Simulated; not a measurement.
# Cu2Si2, a composed functional: a self-consistent calculation at fixed positions

Program: an electronic-structure code (development build), plane waves with its own PAW datasets. The cell is a known structure type with other elements put in, at an estimated volume. It was generated, and needn't be a real material.

## Input

Lengths are in Å, energies in eV and positions fractional. Keys for the starting density, mixing and convergence are left out.

```yaml
crystal:
  lattice:
    - [4.046506, 0.0, 0.0]
    - [0.0, 4.046506, 0.0]
    - [0.0, 0.0, 3.880405]
  atoms:
    - { symbol: Cu, position: [0.0, 0.5, 0.5], spin: 1.0 }
    - { symbol: Cu, position: [0.5, 0.0, 0.5], spin: 1.0 }
    - { symbol: Si, position: [0.0, 0.0, 0.0], spin: 0.0 }
    - { symbol: Si, position: [0.5, 0.5, 0.0], spin: 0.0 }
kpoints:
  mp_grid: { grid: [3, 3, 3], shift: [0, 0, 0] }
magnetization:
  spin_polarized: true
scf:
  occupations: { method: fermi_dirac }
hamiltonian:
  pseudopotentials: { kind: paw }
  xc:
    exchange: pbe
    correlation: pbe
    exx: { coeff: 0.288, omega: 0.334 }
basis:
  ecutwfc: 420
```

## Result

The hybrid ran on the mesh above. Its free energy and density were then corrected to a 5×5×5 mesh, by adding the change that a PBE run showed between the two meshes.

- Free energy: -14519.2258 eV per cell, -3629.8065 eV per atom (its zero depends on the PAW datasets)
- Valence electrons: 46
- k-points at the start of the run: 6
- Spin: collinear, with every site's spin moment under 0.01 μB

Electrons near each atom are the smooth valence density's integral over a sphere (radii in Å: Cu 1.40, Si 1.40). The spheres may overlap, only waves up to 11 Å⁻¹ are summed, and the values aren't ionic charges.

| Atom | Electrons |
|---|---|
| Cu 1 | 18.37 |
| Cu 2 | 18.37 |
| Si 3 | 2.94 |
| Si 4 | 2.94 |

Long-wave Fourier components of the smooth valence density, as its integral over the cell times exp(-iG·r), in electrons:

| h k l | d, Å | Re | Im |
|---|---|---|---|
| 0 0 1 | 3.880 | -28.6 | 0.00 |
| 1 1 0 | 2.861 | -26.9 | 0.00 |
| 1 -1 0 | 2.861 | -26.9 | 0.00 |
| 1 1 1 | 2.303 | 25.8 | 0.00 |
| 1 1 -1 | 2.303 | 25.8 | 0.00 |
| 1 -1 1 | 2.303 | 25.8 | 0.00 |
| 1 -1 -1 | 2.303 | 25.8 | 0.00 |
| 0 2 0 | 2.023 | 23.1 | 0.00 |
| 2 0 0 | 2.023 | 23.1 | 0.00 |
| 0 0 2 | 1.940 | 22.3 | 0.00 |
| 0 2 1 | 1.794 | -21.2 | 0.00 |
| 0 2 -1 | 1.794 | -21.2 | 0.00 |
| 2 0 1 | 1.794 | -21.2 | 0.00 |
| 2 0 -1 | 1.794 | -21.2 | 0.00 |

This state isn't known to be the ground state.
